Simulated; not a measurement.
# S8Y4K2Cu2, PBE: a self-consistent calculation at fixed positions

Program: an electronic-structure code (development build), plane waves with its own PAW datasets. The cell is disordered. It was generated, and needn't be a real material.

## Input

Lengths are in Å, energies in eV and positions fractional. Keys for the starting density, mixing and convergence are left out.

```yaml
crystal:
  lattice:
    - [7.030287, 0.629933, 0.190168]
    - [-0.759966, 7.165224, -0.197252]
    - [-0.566564, 1.673565, 7.395472]
  atoms:
    - { symbol: S, position: [0.241093, 0.417848, 0.99817] }
    - { symbol: S, position: [0.851933, 0.689668, 0.407668] }
    - { symbol: S, position: [0.436321, 0.266568, 0.524149] }
    - { symbol: S, position: [0.529411, 0.276191, 0.106172] }
    - { symbol: "Y", position: [0.194269, 0.69962, 0.211831] }
    - { symbol: "Y", position: [0.102576, 0.131612, 0.36843] }
    - { symbol: "Y", position: [0.351052, 0.046481, 0.872407] }
    - { symbol: "Y", position: [0.528546, 0.918389, 0.430925] }
    - { symbol: S, position: [0.57068, 0.721958, 0.794044] }
    - { symbol: S, position: [0.89742, 0.439496, 0.15057] }
    - { symbol: K, position: [0.801712, 0.982408, 0.061429] }
    - { symbol: K, position: [0.998496, 0.747831, 0.757465] }
    - { symbol: S, position: [0.945756, 0.348558, 0.878668] }
    - { symbol: S, position: [0.905293, 0.147715, 0.684888] }
    - { symbol: Cu, position: [0.32086, 0.559762, 0.602825] }
    - { symbol: Cu, position: [0.685667, 0.4588, 0.648989] }
kpoints:
  mp_grid: { grid: [3, 3, 3], shift: [0.0, 0.5, 0.0] }
magnetization:
  spin_polarized: false
scf:
  occupations: { method: fermi_dirac }
  lower_state_search: "off"
hamiltonian:
  pseudopotentials: { kind: paw }
  xc: pbe
basis:
  ecutwfc: 420
```

## Result

- Free energy: -38943.9026 eV per cell, -2433.9939 eV per atom (its zero depends on the PAW datasets)
- Energy extrapolated to zero smearing: -38943.7524 eV per cell
- Valence electrons: 148
- k-points at the start of the run: 14
- Spin: not polarised

Electrons near each atom are the smooth valence density's integral over a sphere (radii in Å: S 1.32, Y 1.40, K 1.40, Cu 1.40). The spheres may overlap, only waves up to 11 Å⁻¹ are summed, and the values aren't ionic charges.

| Atom | Electrons |
|---|---|
| S 1 | 5.31 |
| S 2 | 5.27 |
| S 3 | 5.33 |
| S 4 | 5.21 |
| Y 5 | 8.84 |
| Y 6 | 8.73 |
| Y 7 | 8.72 |
| Y 8 | 8.80 |
| S 9 | 5.25 |
| S 10 | 5.26 |
| K 11 | 7.96 |
| K 12 | 7.98 |
| S 13 | 5.44 |
| S 14 | 5.33 |
| Cu 15 | 18.26 |
| Cu 16 | 18.31 |

Long-wave Fourier components of the smooth valence density, as the integral over the cell of the density times exp(-iG·r), in electrons:

| h k l | d, Å | Re | Im |
|---|---|---|---|
| 0 0 1 | 7.447 | -17.6 | 21.1 |
| 0 1 0 | 7.062 | -19.6 | 1.48 |
| 1 0 0 | 7.058 | -6.35 | -4.20 |
| 0 1 1 | 5.727 | 15.3 | -27.2 |
| 1 0 -1 | 5.189 | 20.6 | 13.1 |
| 1 0 1 | 5.059 | 6.68 | -9.05 |
| 1 -1 0 | 5.021 | -1.13 | -0.69 |
| 1 1 0 | 4.963 | 10.5 | 1.06 |
| 0 1 -1 | 4.679 | 15.8 | 13.4 |
| 1 -1 -1 | 4.512 | -15.1 | -7.88 |
| 1 1 1 | 4.385 | -3.88 | 18.3 |
| 1 1 -1 | 3.915 | -18.9 | -5.96 |
| 1 -1 1 | 3.885 | -2.42 | 5.09 |
| 0 0 2 | 3.724 | -1.43 | -21.0 |

This state isn't known to be the ground state.
